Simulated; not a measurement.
# Nd4Ge4Sn2, PBE: a self-consistent calculation at fixed positions

Program: an electronic-structure code (development build), plane waves with its own PAW datasets. The cell is a crystal's, with a point defect. It was generated, and needn't be a real material.

## Input

Lengths are in Å, energies in eV and positions fractional. Keys for the starting density, mixing and convergence are left out.

```yaml
crystal:
  lattice:
    - [7.523393, 0.001484, 0.05157]
    - [0.001484, 7.469977, 0.071432]
    - [0.029754, 0.041214, 4.366284]
  atoms:
    - { symbol: Nd, position: [0.369765, 0.879392, 0.952392] }
    - { symbol: Ge, position: [0.1509, 0.378641, 0.01393] }
    - { symbol: Ge, position: [0.620823, 0.126131, 0.10595] }
    - { symbol: Ge, position: [0.897162, 0.6608, 0.927048] }
    - { symbol: Nd, position: [0.175347, 0.669198, 0.470081] }
    - { symbol: Nd, position: [0.320081, 0.227436, 0.5422] }
    - { symbol: Ge, position: [0.808735, 0.310153, 0.450519] }
    - { symbol: Nd, position: [0.695203, 0.805469, 0.540034] }
    - { symbol: Sn, position: [0.991878, 0.019078, 0.006464] }
    - { symbol: Sn, position: [0.53207, 0.50341, 0.926557] }
kpoints:
  mp_grid: { grid: [3, 3, 4], shift: [0.5, 0.0, 0.0] }
magnetization:
  spin_polarized: false
scf:
  occupations: { method: fermi_dirac }
  lower_state_search: "off"
hamiltonian:
  pseudopotentials: { kind: paw }
  xc: pbe
basis:
  ecutwfc: 420
```

## Result

- Free energy: -58548.0841 eV per cell, -5854.8084 eV per atom (its zero depends on the PAW datasets)
- Energy extrapolated to zero smearing: -58547.1250 eV per cell
- Valence electrons: 140
- k-points at the start of the run: 19
- Spin: not polarised

Electrons near each atom are the smooth valence density's integral over a sphere (radii in Å: Nd 1.40, Ge 1.40, Sn 1.40). The spheres may overlap, only waves up to 11 Å⁻¹ are summed, and the values aren't ionic charges.

| Atom | Electrons |
|---|---|
| Nd 1 | 11.85 |
| Ge 2 | 13.01 |
| Ge 3 | 12.99 |
| Ge 4 | 13.06 |
| Nd 5 | 11.68 |
| Nd 6 | 11.69 |
| Ge 7 | 12.59 |
| Nd 8 | 11.73 |
| Sn 9 | 12.26 |
| Sn 10 | 12.30 |

Long-wave Fourier components of the smooth valence density, as its integral over the cell times exp(-iG·r), in electrons:

| h k l | d, Å | Re | Im |
|---|---|---|---|
| 1 0 0 | 7.523 | 1.37 | 2.23 |
| 0 1 0 | 7.469 | -3.32 | -2.18 |
| 1 1 0 | 5.301 | -6.96 | 8.51 |
| 1 -1 0 | 5.300 | -3.23 | 0.03 |
| 0 0 1 | 4.365 | 21.4 | 3.71 |
| 0 1 1 | 3.800 | -9.18 | -4.51 |
| 1 0 1 | 3.798 | 5.84 | -5.00 |
| 2 0 0 | 3.761 | -6.59 | -3.47 |
| 1 0 -1 | 3.753 | -1.29 | -1.59 |
| 0 1 -1 | 3.738 | 16.4 | 8.48 |
| 0 2 0 | 3.735 | -11.5 | -0.78 |
| 1 1 1 | 3.409 | 7.33 | -4.58 |
| 1 -1 -1 | 3.376 | 3.21 | -16.2 |
| 1 -1 1 | 3.363 | 15.3 | 15.2 |

This state isn't known to be the ground state.
